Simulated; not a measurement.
# Ru2Zn6, a composed functional: a self-consistent calculation at fixed positions

Program: an electronic-structure code (development build), plane waves with its own PAW datasets. The cell is disordered. It was generated, and needn't be a real material.

## Input

Lengths are in Å, energies in eV and positions fractional. Keys for the starting density, mixing and convergence are left out.

```yaml
crystal:
  lattice:
    - [5.234429, -0.390784, -0.446503]
    - [0.692757, 4.29405, -0.017632]
    - [-0.340957, 0.437025, 5.103572]
  atoms:
    - { symbol: Ru, position: [0.040077, 0.268786, 0.712608] }
    - { symbol: Ru, position: [0.1396, 0.134917, 0.233635] }
    - { symbol: Zn, position: [0.443845, 0.910131, 0.818493] }
    - { symbol: Zn, position: [0.428973, 0.644689, 0.230465] }
    - { symbol: Zn, position: [0.615023, 0.134818, 0.209775] }
    - { symbol: Zn, position: [0.4916, 0.416749, 0.667609] }
    - { symbol: Zn, position: [0.904588, 0.794087, 0.510586] }
    - { symbol: Zn, position: [0.801383, 0.562608, 0.023027] }
kpoints:
  mp_grid: { grid: [4, 4, 4], shift: [0.0, 0.0, 0.0] }
magnetization:
  spin_polarized: false
scf:
  occupations: { method: fermi_dirac }
  lower_state_search: "off"
hamiltonian:
  pseudopotentials: { kind: paw }
  xc: { exchange: r2scan, correlation: pbe }
basis:
  ecutwfc: 500
```

## Result

- Free energy: -31727.2026 eV per cell, -3965.9003 eV per atom (its zero depends on the PAW datasets)
- Energy extrapolated to zero smearing: -31727.1206 eV per cell
- Valence electrons: 104
- k-points at the start of the run: 36
- Spin: not polarised

Electrons near each atom are the smooth valence density's integral over a sphere (radii in Å: Ru 1.40, Zn 1.40). The spheres may overlap, only waves up to 11 Å⁻¹ are summed, and the values aren't ionic charges.

| Atom | Electrons |
|---|---|
| Ru 1 | 15.28 |
| Ru 2 | 15.23 |
| Zn 3 | 11.71 |
| Zn 4 | 11.73 |
| Zn 5 | 11.73 |
| Zn 6 | 11.62 |
| Zn 7 | 11.58 |
| Zn 8 | 11.66 |

Long-wave Fourier components of the smooth valence density, as the integral over the cell of the density times exp(-iG·r), in electrons:

| h k l | d, Å | Re | Im |
|---|---|---|---|
| 1 0 0 | 5.178 | -4.00 | 0.39 |
| 0 0 1 | 5.052 | 1.26 | -3.00 |
| 0 1 0 | 4.318 | 0.55 | -7.59 |
| 1 0 -1 | 3.954 | -8.94 | 0.52 |
| 1 1 0 | 3.488 | -4.26 | -16.5 |
| 0 1 1 | 3.428 | 0.52 | -7.29 |
| 1 0 1 | 3.353 | -7.60 | 5.58 |
| 1 -1 0 | 3.168 | 11.3 | 0.85 |
| 0 1 -1 | 3.154 | -3.97 | 6.51 |
| 1 1 -1 | 2.929 | -11.1 | -9.21 |
| 1 -1 -1 | 2.904 | -12.5 | 0.72 |
| 1 1 1 | 2.816 | -2.41 | -23.1 |
| 2 0 0 | 2.589 | 21.8 | 3.82 |
| 0 0 2 | 2.526 | -23.2 | -14.8 |

This state isn't known to be the ground state.
